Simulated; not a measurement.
# BiBa2Sb2, PBEsol with spin-orbit coupling: a self-consistent calculation at fixed positions

Program: an electronic-structure code (development build), plane waves with its own PAW datasets. The cell is strained, with displaced atoms. It was generated, and needn't be a real material.

## Input

Lengths are in Å, energies in eV and positions fractional. Keys for the starting density, mixing and convergence are left out.

```yaml
crystal:
  lattice:
    - [-2.384545, 3.820335, 4.86809]
    - [4.735213, -0.022017, 0.000663]
    - [2.349301, 3.835985, -4.89734]
  atoms:
    - { symbol: Bi, position: [0.008097, 0.982273, 0.016604] }
    - { symbol: Ba, position: [0.715258, 0.215495, 0.280956] }
    - { symbol: Ba, position: [0.278317, 0.781464, 0.726421] }
    - { symbol: Sb, position: [0.695072, 0.494759, 0.694922] }
    - { symbol: Sb, position: [0.294589, 0.506796, 0.289589] }
kpoints:
  mp_grid: { grid: [3, 4, 3], shift: [0.0, 0.0, 0.5] }
magnetization:
  noncollinear: true
  spin_orbit: true
scf:
  occupations: { method: fermi_dirac }
hamiltonian:
  pseudopotentials: { kind: paw_fr }
  xc: pbesol
basis:
  ecutwfc: 420
```

## Result

- Free energy: -36842.7158 eV per cell, -7368.5432 eV per atom (its zero depends on the PAW datasets)
- Energy extrapolated to zero smearing: -36842.6628 eV per cell
- Valence electrons: 65
- k-points at the start of the run: 19
- Spin: spinor wavefunctions, with every site's spin moment under 0.01 μB

Electrons near each atom are the smooth valence density's integral over a sphere (radii in Å: Bi 1.40, Ba 1.40, Sb 1.40). The spheres may overlap, only waves up to 11 Å⁻¹ are summed, and the values aren't ionic charges.

| Atom | Electrons |
|---|---|
| Bi 1 | 12.88 |
| Ba 2 | 7.38 |
| Ba 3 | 7.38 |
| Sb 4 | 13.13 |
| Sb 5 | 13.14 |

Long-wave Fourier components of the smooth valence density, as its integral over the cell times exp(-iG·r), in electrons:

| h k l | d, Å | Re | Im |
|---|---|---|---|
| 0 0 1 | 6.048 | 2.42 | -1.60 |
| 1 0 0 | 6.003 | 1.69 | -0.92 |
| 1 0 -1 | 4.883 | 23.7 | -0.29 |
| 0 1 0 | 4.261 | -9.68 | 1.32 |
| 1 -1 -1 | 4.260 | -10.1 | -0.29 |
| 1 -1 0 | 4.044 | 5.66 | -1.55 |
| 0 1 1 | 4.011 | 7.08 | 0.53 |
| 1 0 1 | 3.828 | 2.21 | -3.01 |
| 0 1 -1 | 3.121 | 19.5 | 1.71 |
| 2 -1 -1 | 3.108 | 20.1 | -0.39 |
| 1 -1 -2 | 3.105 | 20.7 | 0.41 |
| 1 1 0 | 3.093 | 21.0 | 0.88 |
| 0 0 2 | 3.024 | -13.5 | -2.80 |
| 1 0 -2 | 3.004 | 6.33 | 1.76 |

This state isn't known to be the ground state.
